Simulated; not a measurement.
# Co2Au2, BLYP +U: a self-consistent calculation at fixed positions

Program: an electronic-structure code (development build), plane waves with its own PAW datasets. The cell is a known structure type with other elements put in, at an estimated volume. It was generated, and needn't be a real material.

## Input

Lengths are in Å, energies in eV and positions fractional. Keys for the starting density, mixing and convergence are left out.

```yaml
crystal:
  lattice:
    - [1.71813, 2.975884, 0.0]
    - [-1.71813, 2.975884, 0.0]
    - [0.0, 0.0, 4.739669]
  atoms:
    - { symbol: Co, position: [0.0, 0.0, 0.0] }
    - { symbol: Co, position: [0.0, 0.0, 0.5] }
    - { symbol: Au, position: [0.33333, 0.33334, 0.25] }
    - { symbol: Au, position: [0.66666, 0.66667, 0.75] }
kpoints:
  mp_grid: { grid: [6, 6, 4], shift: [0.0, 0.0, 0.5] }
magnetization:
  spin_polarized: false
scf:
  occupations: { method: fermi_dirac }
  lower_state_search: "off"
hamiltonian:
  pseudopotentials: { kind: paw }
  xc: blyp
  hubbard:
    projectors: all-electron-ortho-atomic
    sites: [{ species: Co, l: d, u: 4.02, j: 0.41 }]
basis:
  ecutwfc: 420
```

## Result

- Free energy: -36609.0123 eV per cell, -9152.2531 eV per atom (its zero depends on the PAW datasets)
- Energy extrapolated to zero smearing: -36608.9380 eV per cell
- Valence electrons: 72
- k-points at the start of the run: 14
- Spin: not polarised

Electrons near each atom are the smooth valence density's integral over a sphere (radii in Å: Co 1.39, Au 1.40). The spheres may overlap, only waves up to 11 Å⁻¹ are summed, and the values aren't ionic charges.

| Atom | Electrons |
|---|---|
| Co 1 | 18.00 |
| Co 2 | 18.00 |
| Au 3 | 18.43 |
| Au 4 | 18.43 |

Eigenvalues of the Hubbard occupation matrices (for one spin):

- Co 1 3d: 0.72 0.72 0.80 0.93 0.93
- Co 2 3d: 0.72 0.72 0.80 0.93 0.93

Long-wave Fourier components of the smooth valence density, as its integral over the cell times exp(-iG·r), in electrons:

| h k l | d, Å | Re | Im |
|---|---|---|---|
| 0 1 0 | 2.976 | 13.7 | 0.00 |
| 1 1 0 | 2.976 | 13.7 | 0.00 |
| 1 0 0 | 2.976 | 13.7 | 0.00 |
| 0 1 1 | 2.520 | -16.9 | 0.00 |
| 0 1 -1 | 2.520 | 16.9 | 0.00 |
| 1 1 1 | 2.520 | 16.9 | 0.00 |
| 1 1 -1 | 2.520 | -16.9 | 0.00 |
| 1 0 1 | 2.520 | -16.9 | 0.00 |
| 1 0 -1 | 2.520 | 16.9 | 0.00 |
| 0 0 2 | 2.370 | 3.96 | 0.00 |
| 0 1 2 | 1.854 | 24.1 | 0.00 |
| 0 1 -2 | 1.854 | 24.1 | 0.00 |
| 1 0 2 | 1.854 | 24.1 | 0.00 |
| 1 0 -2 | 1.854 | 24.1 | 0.00 |

This state isn't known to be the ground state.
